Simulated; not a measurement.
# Ir2C, r2SCAN: a self-consistent calculation at fixed positions

Program: an electronic-structure code (development build), plane waves with its own PAW datasets. The cell is a known structure type with other elements put in, at an estimated volume. It was generated, and needn't be a real material.

## Input

Lengths are in Å, energies in eV and positions fractional. Keys for the starting density, mixing and convergence are left out.

```yaml
crystal:
  lattice:
    - [0.0, 2.5625801, 2.5625801]
    - [2.5625801, 0.0, 2.5625801]
    - [2.5625801, 2.5625801, 0.0]
  atoms:
    - { symbol: Ir, position: [0.25, 0.25, 0.25] }
    - { symbol: Ir, position: [0.75, 0.75, 0.75] }
    - { symbol: C, position: [0.0, 0.0, 0.0] }
kpoints:
  mp_grid: { grid: [6, 6, 6], shift: [0.0, 0.0, 0.0] }
magnetization:
  spin_polarized: false
scf:
  occupations: { method: fermi_dirac, width: 0.0316 }
  lower_state_search: "off"
hamiltonian:
  pseudopotentials: { kind: paw }
  xc: r2scan
basis:
  ecutwfc: 500
```

## Result

- Free energy: -24145.5637 eV per cell, -8048.5212 eV per atom (its zero depends on the PAW datasets)
- Energy extrapolated to zero smearing: -24145.5619 eV per cell
- Valence electrons: 38
- k-points at the start of the run: 16
- Spin: not polarised

Electrons near each atom are the smooth valence density's integral over a sphere (radii in Å: Ir 1.40, C 1.06). The spheres may overlap, only waves up to 11 Å⁻¹ are summed, and the values aren't ionic charges.

| Atom | Electrons |
|---|---|
| Ir 1 | 16.66 |
| Ir 2 | 16.66 |
| C 3 | 3.93 |

Long-wave Fourier components of the smooth valence density, as its integral over the cell times exp(-iG·r), in electrons:

| h k l | d, Å | Re | Im |
|---|---|---|---|
| 0 1 0 | 2.959 | 2.21 | 0.00 |
| 1 0 0 | 2.959 | 2.21 | 0.00 |
| 0 0 1 | 2.959 | 2.21 | 0.00 |
| 1 1 1 | 2.959 | 2.21 | 0.00 |
| 0 1 1 | 2.563 | -14.9 | 0.00 |
| 1 0 1 | 2.563 | -14.9 | 0.00 |
| 1 1 0 | 2.563 | -14.9 | 0.00 |
| 1 -1 0 | 1.812 | 10.2 | 0.00 |
| 0 1 -1 | 1.812 | 10.2 | 0.00 |
| 1 0 -1 | 1.812 | 10.2 | 0.00 |
| 1 2 1 | 1.812 | 10.2 | 0.00 |
| 2 1 1 | 1.812 | 10.2 | 0.00 |
| 1 1 2 | 1.812 | 10.2 | 0.00 |
| 0 2 1 | 1.545 | 0.41 | 0.00 |

This state isn't known to be the ground state.
